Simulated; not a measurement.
# F6CdPd, PBE +U with spin-orbit coupling: a self-consistent calculation at fixed positions

Program: an electronic-structure code (development build), plane waves with its own PAW datasets. The cell is strained, with displaced atoms. It was generated, and needn't be a real material.

## Input

Lengths are in Å, energies in eV and positions fractional. Keys for the starting density, mixing and convergence are left out.

```yaml
crystal:
  lattice:
    - [5.112783, 0.099228, -0.045489]
    - [-2.470458, 4.571809, 0.039722]
    - [-2.570699, 1.509371, 4.961526]
  atoms:
    - { symbol: F, position: [0.304513, 0.096489, 0.763261] }
    - { symbol: F, position: [0.977837, 0.434857, 0.76466] }
    - { symbol: F, position: [0.554448, 0.736635, 0.715984] }
    - { symbol: F, position: [0.748758, 0.911014, 0.21545] }
    - { symbol: F, position: [0.07158, 0.622746, 0.245546] }
    - { symbol: F, position: [0.439756, 0.260447, 0.224635] }
    - { symbol: Cd, position: [0.503386, 0.512354, 0.466021] }
    - { symbol: Pd, position: [0.019463, 0.988109, 0.008753], spin: 1, spin_axis: [-0.44413, 0.26077, 0.85718] }
kpoints:
  mp_grid: { grid: [4, 4, 4], shift: [0.0, 0.5, 0.5] }
magnetization:
  noncollinear: true
  spin_orbit: true
scf:
  occupations: { method: methfessel_paxton, width: 0.0501 }
hamiltonian:
  pseudopotentials: { kind: paw_fr }
  xc: pbe
  hubbard:
    projectors: all-electron-ortho-atomic
    sites: [{ species: Pd, l: d, u_eff: 2.29 }]
basis:
  ecutwfc: 420
```

## Result

- Free energy: -20075.3786 eV per cell, -2509.4223 eV per atom (its zero depends on the PAW datasets)
- Energy extrapolated to zero smearing: -20075.3786 eV per cell
- Valence electrons: 80
- k-points at the start of the run: 64
- Spin: spinor wavefunctions, with every site's spin moment under 0.01 μB

Electrons near each atom are the smooth valence density's integral over a sphere (radii in Å: F 0.96, Cd 1.40, Pd 1.40). The spheres may overlap, only waves up to 11 Å⁻¹ are summed, and the values aren't ionic charges.

| Atom | Electrons |
|---|---|
| F 1 | 6.58 |
| F 2 | 6.58 |
| F 3 | 6.57 |
| F 4 | 6.64 |
| F 5 | 6.72 |
| F 6 | 6.59 |
| Cd 7 | 18.72 |
| Pd 8 | 17.15 |

Eigenvalues of the Hubbard occupation matrices (spin and orbital together):

- Pd 8 4d: 0.50 0.50 0.56 0.57 0.98 0.98 0.98 0.98 0.99 0.99

Long-wave Fourier components of the smooth valence density, as its integral over the cell times exp(-iG·r), in electrons:

| h k l | d, Å | Re | Im |
|---|---|---|---|
| 0 0 1 | 4.932 | 0.69 | -4.18 |
| 0 1 0 | 4.399 | -2.77 | 3.89 |
| 1 0 0 | 4.330 | -4.20 | -3.06 |
| 1 -1 -1 | 4.240 | 1.52 | 0.96 |
| 0 1 1 | 3.932 | 30.8 | -1.01 |
| 1 0 -1 | 3.893 | 25.0 | -2.93 |
| 1 -1 0 | 3.751 | 26.1 | -2.62 |
| 0 1 -1 | 2.876 | 22.9 | -2.84 |
| 1 -1 -2 | 2.859 | 22.0 | -1.07 |
| 1 0 1 | 2.853 | 27.6 | -0.70 |
| 1 1 0 | 2.683 | 6.98 | 1.64 |
| 1 -2 -1 | 2.594 | 5.75 | -3.15 |
| 2 -1 -1 | 2.555 | 10.8 | -2.26 |
| 0 1 2 | 2.501 | 2.05 | -6.69 |

This state isn't known to be the ground state.
